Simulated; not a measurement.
# Na2Si2K2S8, a composed functional: a self-consistent calculation at fixed positions

Program: an electronic-structure code (development build), plane waves with its own PAW datasets. The cell is a known structure type with other elements put in, at an estimated volume. It was generated, and needn't be a real material.

## Input

Lengths are in Å, energies in eV and positions fractional. Keys for the starting density, mixing and convergence are left out.

```yaml
crystal:
  lattice:
    - [6.187249, 0.0, 0.0]
    - [0.0, 6.337453, 0.0]
    - [-2.52541, 0.0, 7.851595]
  atoms:
    - { symbol: Na, position: [0.27007, 0.21137, 0.44926] }
    - { symbol: Na, position: [0.72993, 0.71137, 0.55074] }
    - { symbol: Si, position: [0.7165, 0.1785, 0.32] }
    - { symbol: Si, position: [0.2835, 0.6785, 0.68] }
    - { symbol: K, position: [0.2251, 0.1914, 0.934] }
    - { symbol: K, position: [0.7749, 0.6914, 0.066] }
    - { symbol: S, position: [0.4811, 0.9418, 0.7095] }
    - { symbol: S, position: [0.5189, 0.4418, 0.2905] }
    - { symbol: S, position: [0.5205, 0.4424, 0.7267] }
    - { symbol: S, position: [0.4795, 0.9424, 0.2733] }
    - { symbol: S, position: [0.9116, 0.1777, 0.1645] }
    - { symbol: S, position: [0.0884, 0.6777, 0.8355] }
    - { symbol: S, position: [0.0858, 0.6324, 0.4343] }
    - { symbol: S, position: [0.9142, 0.1324, 0.5657] }
kpoints:
  mp_grid: { grid: [3, 3, 3], shift: [0.5, 0.5, 0.5] }
magnetization:
  spin_polarized: false
scf:
  occupations: { method: fermi_dirac }
  lower_state_search: "off"
hamiltonian:
  pseudopotentials: { kind: paw }
  xc: { exchange: { b88: 0.6, slater: 0.4 }, correlation: pbesol }
basis:
  ecutwfc: 420
```

## Result

- Free energy: -14342.7277 eV per cell, -1024.4806 eV per atom (its zero depends on the PAW datasets)
- Energy extrapolated to zero smearing: -14342.4862 eV per cell
- Valence electrons: 92
- k-points at the start of the run: 10
- Spin: not polarised

Electrons near each atom are the smooth valence density's integral over a sphere (radii in Å: Na 1.40, Si 1.40, K 1.40, S 1.32). The spheres may overlap, only waves up to 11 Å⁻¹ are summed, and the values aren't ionic charges.

| Atom | Electrons |
|---|---|
| Na 1 | 8.45 |
| Na 2 | 8.45 |
| Si 3 | 4.72 |
| Si 4 | 4.72 |
| K 5 | 7.85 |
| K 6 | 7.85 |
| S 7 | 5.36 |
| S 8 | 5.36 |
| S 9 | 5.35 |
| S 10 | 5.35 |
| S 11 | 5.41 |
| S 12 | 5.41 |
| S 13 | 5.34 |
| S 14 | 5.34 |

Long-wave Fourier components of the smooth valence density, as its integral over the cell times exp(-iG·r), in electrons:

| h k l | d, Å | Re | Im |
|---|---|---|---|
| 0 0 1 | 7.852 | -12.7 | 0.00 |
| 1 0 0 | 5.890 | -3.57 | 0.00 |
| 1 0 -1 | 5.607 | -3.00 | 0.00 |
| 0 1 1 | 4.931 | -7.75 | -2.27 |
| 0 1 -1 | 4.931 | 7.75 | 2.27 |
| 1 1 0 | 4.314 | -15.1 | -3.62 |
| 1 -1 0 | 4.314 | 15.1 | -3.62 |
| 1 1 -1 | 4.199 | 1.67 | -2.89 |
| 1 -1 -1 | 4.199 | -1.67 | -2.89 |
| 1 0 1 | 4.142 | 10.0 | 0.00 |
| 0 0 2 | 3.926 | 5.65 | 0.00 |
| 1 0 -2 | 3.857 | -6.09 | 0.00 |
| 1 1 1 | 3.467 | 0.52 | -1.82 |
| 1 -1 1 | 3.467 | -0.52 | -1.82 |

This state isn't known to be the ground state.
